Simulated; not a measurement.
# Si4F16, r2SCAN: a self-consistent calculation at fixed positions

Program: an electronic-structure code (development build), plane waves with its own PAW datasets. The cell is strained, with displaced atoms. It was generated, and needn't be a real material.

## Input

Lengths are in Å, energies in eV and positions fractional. Keys for the starting density, mixing and convergence are left out.

```yaml
crystal:
  lattice:
    - [-2.680236, 8.047656, 2.690327]
    - [2.651818, 2.684626, 8.036343]
    - [2.691903, 2.687349, -2.693051]
  atoms:
    - { symbol: Si, position: [0.997908, 0.999982, 0.995029] }
    - { symbol: Si, position: [0.492304, 0.514846, 0.992264] }
    - { symbol: Si, position: [0.489161, 0.989861, 0.46595] }
    - { symbol: Si, position: [0.990897, 0.495855, 0.506892] }
    - { symbol: F, position: [0.998863, 0.177782, 0.141724] }
    - { symbol: F, position: [0.506003, 0.668793, 0.153325] }
    - { symbol: F, position: [0.503189, 0.196102, 0.682435] }
    - { symbol: F, position: [0.981107, 0.698558, 0.676303] }
    - { symbol: F, position: [0.320199, 0.008878, 0.691323] }
    - { symbol: F, position: [0.825044, 0.510577, 0.71802] }
    - { symbol: F, position: [0.83565, 0.988211, 0.217788] }
    - { symbol: F, position: [0.325688, 0.498861, 0.148838] }
    - { symbol: F, position: [0.012495, 0.002973, 0.639031] }
    - { symbol: F, position: [0.51544, 0.492549, 0.628858] }
    - { symbol: F, position: [0.496113, 0.999185, 0.172079] }
    - { symbol: F, position: [0.006389, 0.493527, 0.137383] }
    - { symbol: F, position: [0.672966, 0.319312, 0.005161] }
    - { symbol: F, position: [0.166584, 0.838377, 0.998739] }
    - { symbol: F, position: [0.191578, 0.32338, 0.498025] }
    - { symbol: F, position: [0.671909, 0.825371, 0.523641] }
kpoints:
  mp_grid: { grid: [3, 3, 4], shift: [0.0, 0.5, 0.5] }
magnetization:
  spin_polarized: false
scf:
  occupations: { method: fermi_dirac }
  lower_state_search: "off"
hamiltonian:
  pseudopotentials: { kind: paw }
  xc: r2scan
basis:
  ecutwfc: 500
```

## Result

- Free energy: -15527.3754 eV per cell, -776.3688 eV per atom (its zero depends on the PAW datasets)
- Energy extrapolated to zero smearing: -15527.3754 eV per cell
- Valence electrons: 128
- k-points at the start of the run: 18
- Spin: not polarised

Electrons near each atom are the smooth valence density's integral over a sphere (radii in Å: Si 1.40, F 0.96). The spheres may overlap, only waves up to 11 Å⁻¹ are summed, and the values aren't ionic charges.

| Atom | Electrons |
|---|---|
| Si 1 | 7.44 |
| Si 2 | 7.37 |
| Si 3 | 7.61 |
| Si 4 | 6.05 |
| F 5 | 6.81 |
| F 6 | 6.87 |
| F 7 | 6.65 |
| F 8 | 6.71 |
| F 9 | 6.80 |
| F 10 | 6.82 |
| F 11 | 6.75 |
| F 12 | 6.79 |
| F 13 | 6.78 |
| F 14 | 6.78 |
| F 15 | 6.95 |
| F 16 | 6.74 |
| F 17 | 6.73 |
| F 18 | 6.86 |
| F 19 | 6.73 |
| F 20 | 6.74 |

Long-wave Fourier components of the smooth valence density, as its integral over the cell times exp(-iG·r), in electrons:

| h k l | d, Å | Re | Im |
|---|---|---|---|
| 1 1 0 | 7.587 | 0.57 | -0.19 |
| 1 0 0 | 7.576 | 0.02 | 0.35 |
| 0 1 0 | 7.554 | 0.56 | -0.54 |
| 0 1 -1 | 4.393 | -3.30 | 0.55 |
| 0 0 1 | 4.391 | 2.37 | 1.86 |
| 1 0 1 | 4.390 | 0.88 | -0.88 |
| 2 1 0 | 4.382 | -0.28 | 0.29 |
| 1 2 0 | 4.370 | 1.61 | -1.79 |
| 1 -1 0 | 4.363 | 5.26 | -3.49 |
| 1 1 -1 | 3.805 | 22.2 | -2.98 |
| 1 1 1 | 3.796 | 25.0 | -4.48 |
| 1 -1 1 | 3.795 | 24.2 | 2.39 |
| 2 2 0 | 3.793 | 24.0 | 0.33 |
| 2 0 0 | 3.788 | 25.2 | -0.61 |

This state isn't known to be the ground state.
